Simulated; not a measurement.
# NbS6Ba2Tb, PBE: a self-consistent calculation at fixed positions

Program: an electronic-structure code (development build), plane waves with its own PAW datasets. The cell is a known structure type with other elements put in, then strained and with its atoms displaced. It was generated, and needn't be a real material.

## Input

Lengths are in Å, energies in eV and positions fractional. Keys for the starting density, mixing and convergence are left out.

```yaml
crystal:
  lattice:
    - [0.031656, 6.805596, -0.005378]
    - [6.776917, 0.031656, -0.006333]
    - [3.408775, 3.422437, -4.788888]
  atoms:
    - { symbol: Nb, position: [0.502655, 0.481788, 0.005052] }
    - { symbol: S, position: [0.296788, 0.271836, 0.985747] }
    - { symbol: S, position: [0.249416, 0.699549, 0.979383] }
    - { symbol: S, position: [0.716033, 0.741201, 0.998931] }
    - { symbol: S, position: [0.738398, 0.305129, 0.032873] }
    - { symbol: Ba, position: [0.780595, 0.26163, 0.460853] }
    - { symbol: Ba, position: [0.279357, 0.719978, 0.526281] }
    - { symbol: S, position: [0.220375, 0.230257, 0.485566] }
    - { symbol: S, position: [0.711735, 0.710899, 0.554508] }
    - { symbol: Tb, position: [0.991455, 0.027002, 0.985213] }
kpoints:
  mp_grid: { grid: [3, 3, 4], shift: [0.0, 0.0, 0.0] }
magnetization:
  spin_polarized: false
scf:
  occupations: { method: fermi_dirac }
  lower_state_search: "off"
hamiltonian:
  pseudopotentials: { kind: paw }
  xc: pbe
basis:
  ecutwfc: 420
```

## Result

- Free energy: -31813.2484 eV per cell, -3181.3248 eV per atom (its zero depends on the PAW datasets)
- Energy extrapolated to zero smearing: -31812.8174 eV per cell
- Valence electrons: 88
- k-points at the start of the run: 19
- Spin: not polarised

Electrons near each atom are the smooth valence density's integral over a sphere (radii in Å: Nb 1.40, S 1.32, Ba 1.40, Tb 1.40). The spheres may overlap, only waves up to 11 Å⁻¹ are summed, and the values aren't ionic charges.

| Atom | Electrons |
|---|---|
| Nb 1 | 12.73 |
| S 2 | 5.73 |
| S 3 | 5.55 |
| S 4 | 5.55 |
| S 5 | 5.89 |
| Ba 6 | 7.38 |
| Ba 7 | 7.38 |
| S 8 | 5.60 |
| S 9 | 5.64 |
| Tb 10 | 17.09 |

Long-wave Fourier components of the smooth valence density, as its integral over the cell times exp(-iG·r), in electrons:

| h k l | d, Å | Re | Im |
|---|---|---|---|
| 1 0 1 | 5.549 | 5.61 | 2.21 |
| 1 0 0 | 5.541 | 2.60 | 1.00 |
| 0 1 1 | 5.535 | -2.09 | -1.92 |
| 0 1 0 | 5.525 | -1.03 | -3.91 |
| 1 1 1 | 4.824 | 20.5 | 4.02 |
| 0 0 1 | 4.783 | 21.7 | 1.80 |
| 1 -1 0 | 4.780 | 21.9 | 4.94 |
| 2 0 1 | 3.403 | 21.8 | 1.08 |
| 1 1 2 | 3.401 | 21.3 | -0.48 |
| 1 1 0 | 3.393 | 22.6 | -3.70 |
| 0 2 1 | 3.388 | 23.6 | 1.79 |
| 1 -1 -1 | 3.381 | 22.6 | -3.30 |
| 1 -1 1 | 3.381 | 21.1 | 1.93 |
| 2 1 2 | 2.910 | 6.96 | 1.06 |

This state isn't known to be the ground state.
